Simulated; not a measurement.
# HfS2Li, PBE: a self-consistent calculation at fixed positions

Program: an electronic-structure code (development build), plane waves with its own PAW datasets. The cell is a known structure type with other elements put in, at an estimated volume. It was generated, and needn't be a real material.

## Input

Lengths are in Å, energies in eV and positions fractional. Keys for the starting density, mixing and convergence are left out.

```yaml
crystal:
  lattice:
    - [3.578088, 0.0, 0.0]
    - [-1.789044, 3.098721, 0.0]
    - [-1.789044, 1.032907, 6.46983]
  atoms:
    - { symbol: Hf, position: [0.5, 0.5, 0.5] }
    - { symbol: S, position: [0.2329, 0.7671, 0.6987] }
    - { symbol: S, position: [0.7671, 0.2329, 0.3013] }
    - { symbol: Li, position: [0.0, 0.0, 0.0] }
kpoints:
  mp_grid: { grid: [6, 6, 3], shift: [0.5, 0.5, 0.5] }
magnetization:
  spin_polarized: false
scf:
  occupations: { method: fermi_dirac }
  lower_state_search: "off"
hamiltonian:
  pseudopotentials: { kind: paw }
  xc: pbe
basis:
  ecutwfc: 420
```

## Result

- Free energy: -17735.1048 eV per cell, -4433.7762 eV per atom (its zero depends on the PAW datasets)
- Energy extrapolated to zero smearing: -17735.0775 eV per cell
- Valence electrons: 41
- k-points at the start of the run: 33
- Spin: not polarised

Electrons near each atom are the smooth valence density's integral over a sphere (radii in Å: Hf 1.40, S 1.32, Li 1.40). The spheres may overlap, only waves up to 11 Å⁻¹ are summed, and the values aren't ionic charges.

| Atom | Electrons |
|---|---|
| Hf 1 | 24.42 |
| S 2 | 5.67 |
| S 3 | 5.67 |
| Li 4 | 2.39 |

Long-wave Fourier components of the smooth valence density, as the integral over the cell of the density times exp(-iG·r), in electrons:

| h k l | d, Å | Re | Im |
|---|---|---|---|
| 0 0 1 | 6.470 | -24.1 | 0.00 |
| 0 0 2 | 3.235 | 15.2 | 0.00 |
| 0 1 0 | 3.060 | -15.2 | 0.00 |
| 1 0 0 | 3.060 | -15.2 | 0.00 |
| 1 -1 -1 | 3.060 | -15.2 | 0.00 |
| 0 1 1 | 2.952 | 13.9 | 0.00 |
| 1 0 -1 | 2.952 | 13.9 | 0.00 |
| 1 -1 0 | 2.952 | 13.9 | 0.00 |
| 0 1 -1 | 2.612 | 21.1 | 0.00 |
| 1 0 1 | 2.612 | 21.1 | 0.00 |
| 1 -1 -2 | 2.612 | 21.1 | 0.00 |
| 0 1 2 | 2.422 | -11.4 | 0.00 |
| 1 0 -2 | 2.422 | -11.4 | 0.00 |
| 1 -1 1 | 2.422 | -11.4 | 0.00 |

This state isn't known to be the ground state.
